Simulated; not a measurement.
# Ge2Rh2Tb, r2SCAN: a self-consistent calculation at fixed positions

Program: an electronic-structure code (development build), plane waves with its own PAW datasets. The cell is disordered. It was generated, and needn't be a real material.

## Input

Lengths are in Å, energies in eV and positions fractional. Keys for the starting density, mixing and convergence are left out.

```yaml
crystal:
  lattice:
    - [5.665057, -1.047675, 0.880505]
    - [0.130358, 3.440198, 0.648323]
    - [-0.245535, -1.037607, 4.634317]
  atoms:
    - { symbol: Ge, position: [0.471533, 0.420383, 0.861337] }
    - { symbol: Ge, position: [0.506722, 0.068087, 0.257417] }
    - { symbol: Rh, position: [0.153822, 0.852043, 0.021121] }
    - { symbol: Rh, position: [0.23409, 0.532087, 0.484308] }
    - { symbol: Tb, position: [0.826481, 0.968263, 0.624162] }
kpoints:
  mp_grid: { grid: [3, 5, 4], shift: [0.0, 0.0, 0.0] }
magnetization:
  spin_polarized: false
scf:
  occupations: { method: gaussian, width: 0.0373 }
  lower_state_search: standard
hamiltonian:
  pseudopotentials: { kind: paw }
  xc: r2scan
basis:
  ecutwfc: 500
```

## Result

- Free energy: -31388.2343 eV per cell, -6277.6469 eV per atom (its zero depends on the PAW datasets)
- Energy extrapolated to zero smearing: -31388.2318 eV per cell
- Valence electrons: 81
- k-points at the start of the run: 31
- Spin: not polarised

Electrons near each atom are the smooth valence density's integral over a sphere (radii in Å: Ge 1.40, Rh 1.40, Tb 1.40). The spheres may overlap, only waves up to 11 Å⁻¹ are summed, and the values aren't ionic charges.

| Atom | Electrons |
|---|---|
| Ge 1 | 13.28 |
| Ge 2 | 13.24 |
| Rh 3 | 16.29 |
| Rh 4 | 16.40 |
| Tb 5 | 16.88 |

Long-wave Fourier components of the smooth valence density, as the integral over the cell of the density times exp(-iG·r), in electrons:

| h k l | d, Å | Re | Im |
|---|---|---|---|
| 1 0 0 | 5.739 | -7.19 | -14.4 |
| 0 0 1 | 4.710 | -3.71 | 4.59 |
| 1 0 1 | 3.905 | -14.2 | -1.63 |
| 0 1 0 | 3.480 | 8.34 | 5.17 |
| 1 0 -1 | 3.424 | 3.75 | -12.8 |
| 1 -1 0 | 3.130 | 0.81 | 2.53 |
| 2 0 0 | 2.870 | -2.05 | -0.19 |
| 1 1 0 | 2.842 | 13.3 | 30.6 |
| 0 1 -1 | 2.827 | 3.30 | 8.79 |
| 0 1 1 | 2.772 | 1.76 | -5.24 |
| 1 -1 1 | 2.724 | -6.34 | -5.68 |
| 2 0 1 | 2.610 | 4.53 | -16.1 |
| 1 -1 -1 | 2.504 | 7.78 | -43.5 |
| 1 1 1 | 2.488 | 4.65 | 0.74 |

This state isn't known to be the ground state. Spin polarisation was switched off, and a magnetic state may lie much lower.
